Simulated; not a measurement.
# LuBaS2, r2SCAN: a self-consistent calculation at fixed positions

Program: an electronic-structure code (development build), plane waves with its own PAW datasets. The cell is a known structure type with other elements put in, at an estimated volume. It was generated, and needn't be a real material.

## Input

Lengths are in Å, energies in eV and positions fractional. Keys for the starting density, mixing and convergence are left out.

```yaml
crystal:
  lattice:
    - [4.002039, 0.0, 0.0]
    - [-2.001019, 3.465873, 0.0]
    - [-2.001019, 1.155291, 7.388246]
  atoms:
    - { symbol: Lu, position: [0.5, 0.5, 0.5] }
    - { symbol: Ba, position: [0.0, 0.0, 0.0] }
    - { symbol: S, position: [0.23369, 0.76631, 0.70107] }
    - { symbol: S, position: [0.76631, 0.23369, 0.29893] }
kpoints:
  mp_grid: { grid: [5, 5, 3], shift: [0.5, 0.5, 0.5] }
magnetization:
  spin_polarized: false
scf:
  occupations: { method: fermi_dirac }
  lower_state_search: "off"
hamiltonian:
  pseudopotentials: { kind: paw }
  xc: r2scan
basis:
  ecutwfc: 500
```

## Result

- Free energy: -22528.7607 eV per cell, -5632.1902 eV per atom (its zero depends on the PAW datasets)
- Energy extrapolated to zero smearing: -22528.7330 eV per cell
- Valence electrons: 47
- k-points at the start of the run: 24
- Spin: not polarised

Electrons near each atom are the smooth valence density's integral over a sphere (radii in Å: Lu 1.40, Ba 1.40, S 1.32). The spheres may overlap, only waves up to 11 Å⁻¹ are summed, and the values aren't ionic charges.

| Atom | Electrons |
|---|---|
| Lu 1 | 22.80 |
| Ba 2 | 7.42 |
| S 3 | 5.44 |
| S 4 | 5.44 |

Long-wave Fourier components of the smooth valence density, as its integral over the cell times exp(-iG·r), in electrons:

| h k l | d, Å | Re | Im |
|---|---|---|---|
| 0 0 1 | 7.388 | -18.2 | 0.00 |
| 0 0 2 | 3.694 | 17.9 | 0.00 |
| 0 1 0 | 3.424 | -13.5 | 0.00 |
| 1 0 0 | 3.424 | -13.5 | 0.00 |
| 1 -1 -1 | 3.424 | -13.5 | 0.00 |
| 0 1 1 | 3.308 | 16.0 | 0.00 |
| 1 -1 0 | 3.308 | 16.0 | 0.00 |
| 1 0 -1 | 3.308 | 16.0 | 0.00 |
| 0 1 -1 | 2.938 | 25.0 | 0.00 |
| 1 0 1 | 2.938 | 25.0 | 0.00 |
| 1 -1 -2 | 2.938 | 25.0 | 0.00 |
| 0 1 2 | 2.730 | -11.2 | 0.00 |
| 1 0 -2 | 2.730 | -11.2 | 0.00 |
| 1 -1 1 | 2.730 | -11.2 | 0.00 |

This state isn't known to be the ground state.
